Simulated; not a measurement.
# C2Pd4, PBE: a self-consistent calculation at fixed positions

Program: an electronic-structure code (development build), plane waves with its own PAW datasets. The cell is a known structure type with other elements put in, at an estimated volume. It was generated, and needn't be a real material.

## Input

Lengths are in Å, energies in eV and positions fractional. Keys for the starting density, mixing and convergence are left out.

```yaml
crystal:
  lattice:
    - [4.25778479, 0.0, 0.0]
    - [0.0, 4.25778479, 0.0]
    - [0.0, 0.0, 4.25778479]
  atoms:
    - { symbol: C, position: [0.0, 0.0, 0.0] }
    - { symbol: C, position: [0.5, 0.5, 0.5] }
    - { symbol: Pd, position: [0.25, 0.25, 0.25], spin: 1, spin_axis: [0.0, 0.0, 1.0] }
    - { symbol: Pd, position: [0.25, 0.75, 0.75], spin: -1, spin_axis: [0.0, 0.0, 1.0] }
    - { symbol: Pd, position: [0.75, 0.75, 0.25], spin: 1, spin_axis: [0.0, 0.0, 1.0] }
    - { symbol: Pd, position: [0.75, 0.25, 0.75], spin: -1, spin_axis: [0.0, 0.0, 1.0] }
kpoints:
  mp_grid: { grid: [4, 4, 4], shift: [0.5, 0.5, 0.5] }
magnetization:
  noncollinear: true
  spin_orbit: false
scf:
  occupations: { method: gaussian, width: 0.0189 }
hamiltonian:
  pseudopotentials: { kind: paw }
  xc: pbe
basis:
  ecutwfc: 420
```

## Result

- Free energy: -28387.9074 eV per cell, -4731.3179 eV per atom (its zero depends on the PAW datasets)
- Energy extrapolated to zero smearing: -28387.9059 eV per cell
- Valence electrons: 80
- k-points at the start of the run: 64 (the crystal's symmetry wasn't imposed)
- Spin: spinor wavefunctions
- Total spin moment of the cell: about (0.0, 0.0, -0.2) μB

Electrons near each atom are the smooth valence density's integral over a sphere (radii in Å: C 1.06, Pd 1.40). The spheres may overlap, only waves up to 11 Å⁻¹ are summed, and the values aren't ionic charges. The spin moments are the program's own, under a smooth weight round each atom that overlaps its neighbours', so an atom can show some of a neighbour's spin and they needn't add up to the total.

| Atom | Electrons | Spin moment (x, y, z), μB |
|---|---|---|
| C 1 | 4.49 | 0.00, 0.00, -0.07 |
| C 2 | 4.49 | 0.00, 0.00, -0.07 |
| Pd 3 | 17.88 | 0.00, 0.00, -0.03 |
| Pd 4 | 17.88 | 0.00, 0.00, -0.03 |
| Pd 5 | 17.88 | 0.00, 0.00, -0.03 |
| Pd 6 | 17.88 | 0.00, 0.00, -0.03 |

Long-wave Fourier components of the smooth valence density, as its integral over the cell times exp(-iG·r), in electrons:

| h k l | d, Å | Re | Im |
|---|---|---|---|
| 0 1 1 | 3.011 | 4.62 | 0.00 |
| 0 1 -1 | 3.011 | 4.62 | 0.00 |
| 1 0 1 | 3.011 | 4.62 | 0.00 |
| 1 0 -1 | 3.011 | 4.62 | 0.00 |
| 1 1 0 | 3.011 | 4.62 | 0.00 |
| 1 -1 0 | 3.011 | 4.62 | 0.00 |
| 1 1 1 | 2.458 | 0.00 | 38.5 |
| 1 1 -1 | 2.458 | 0.00 | -38.5 |
| 1 -1 1 | 2.458 | 0.00 | -38.5 |
| 1 -1 -1 | 2.458 | 0.00 | 38.5 |
| 0 0 2 | 2.129 | -29.6 | 0.00 |
| 0 2 0 | 2.129 | -29.6 | 0.00 |
| 2 0 0 | 2.129 | -29.6 | 0.00 |
| 1 2 1 | 1.738 | 1.66 | 0.00 |

This state isn't known to be the ground state.
